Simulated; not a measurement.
# PdNiO2, a composed functional: a self-consistent calculation at fixed positions

Program: an electronic-structure code (development build), plane waves with its own PAW datasets. The cell is a known structure type with other elements put in, then strained and with its atoms displaced. It was generated, and needn't be a real material.

## Input

Lengths are in Å, energies in eV and positions fractional. Keys for the starting density, mixing and convergence are left out.

```yaml
crystal:
  lattice:
    - [1.415686, 2.518472, -0.01411]
    - [-1.407966, 2.514015, 0.03261]
    - [-0.100447, -1.655119, 6.003735]
  atoms:
    - { symbol: Pd, position: [0.999981, 0.991017, 0.98942], spin: 1.0 }
    - { symbol: Ni, position: [0.509416, 0.498001, 0.500147], spin: 2.0 }
    - { symbol: O, position: [0.107823, 0.122665, 0.332296] }
    - { symbol: O, position: [0.878161, 0.896781, 0.665625] }
kpoints:
  mp_grid: { grid: [7, 7, 3], shift: [0, 0, 0] }
magnetization:
  spin_polarized: true
scf:
  occupations: { method: fermi_dirac }
hamiltonian:
  pseudopotentials: { kind: paw }
  xc:
    exchange: pbe
    correlation: pbe
    exx: [{ coeff: 0.239, omega: 0.523 }, { coeff: 0.11 }]
basis:
  ecutwfc: 420
```

## Result

- Free energy: -13945.3400 eV per cell, -3486.3350 eV per atom (its zero depends on the PAW datasets)
- Energy extrapolated to zero smearing: -13945.3311 eV per cell
- Valence electrons: 48
- k-points at the start of the run: 74
- Spin: collinear
- Total spin moment of the cell: about 1.2 μB

Electrons near each atom are the smooth valence density's integral over a sphere (radii in Å: Pd 1.40, Ni 1.38, O 0.95). The spheres may overlap, only waves up to 11 Å⁻¹ are summed, and the values aren't ionic charges. The spin moments are the program's own, from other spheres that don't overlap.

| Atom | Electrons | Spin moment, μB |
|---|---|---|
| Pd 1 | 17.37 | 0.07 |
| Ni 2 | 18.55 | 1.10 |
| O 3 | 5.72 | 0.00 |
| O 4 | 5.77 | 0.01 |

Long-wave Fourier components of the smooth valence density, as its integral over the cell times exp(-iG·r), in electrons:

| h k l | d, Å | Re | Im |
|---|---|---|---|
| 0 0 1 | 6.007 | -6.19 | 1.02 |
| 0 0 2 | 3.004 | 20.5 | 1.47 |
| 1 1 -1 | 2.490 | 3.61 | 0.31 |
| 0 1 0 | 2.446 | 3.21 | 0.04 |
| 1 0 0 | 2.434 | 3.13 | 0.96 |
| 1 1 0 | 2.428 | 22.5 | -0.04 |
| 1 0 -1 | 2.393 | 22.6 | -1.25 |
| 0 1 -1 | 2.352 | 22.3 | -0.03 |
| 1 1 -2 | 2.190 | 13.3 | -0.96 |
| 0 1 1 | 2.188 | 13.2 | 1.51 |
| 1 0 1 | 2.140 | 12.9 | -0.43 |
| 1 1 1 | 2.071 | -8.77 | 1.54 |
| 1 0 -2 | 2.059 | -8.87 | -0.60 |
| 0 0 3 | 2.002 | 3.03 | 1.67 |

This state isn't known to be the ground state.
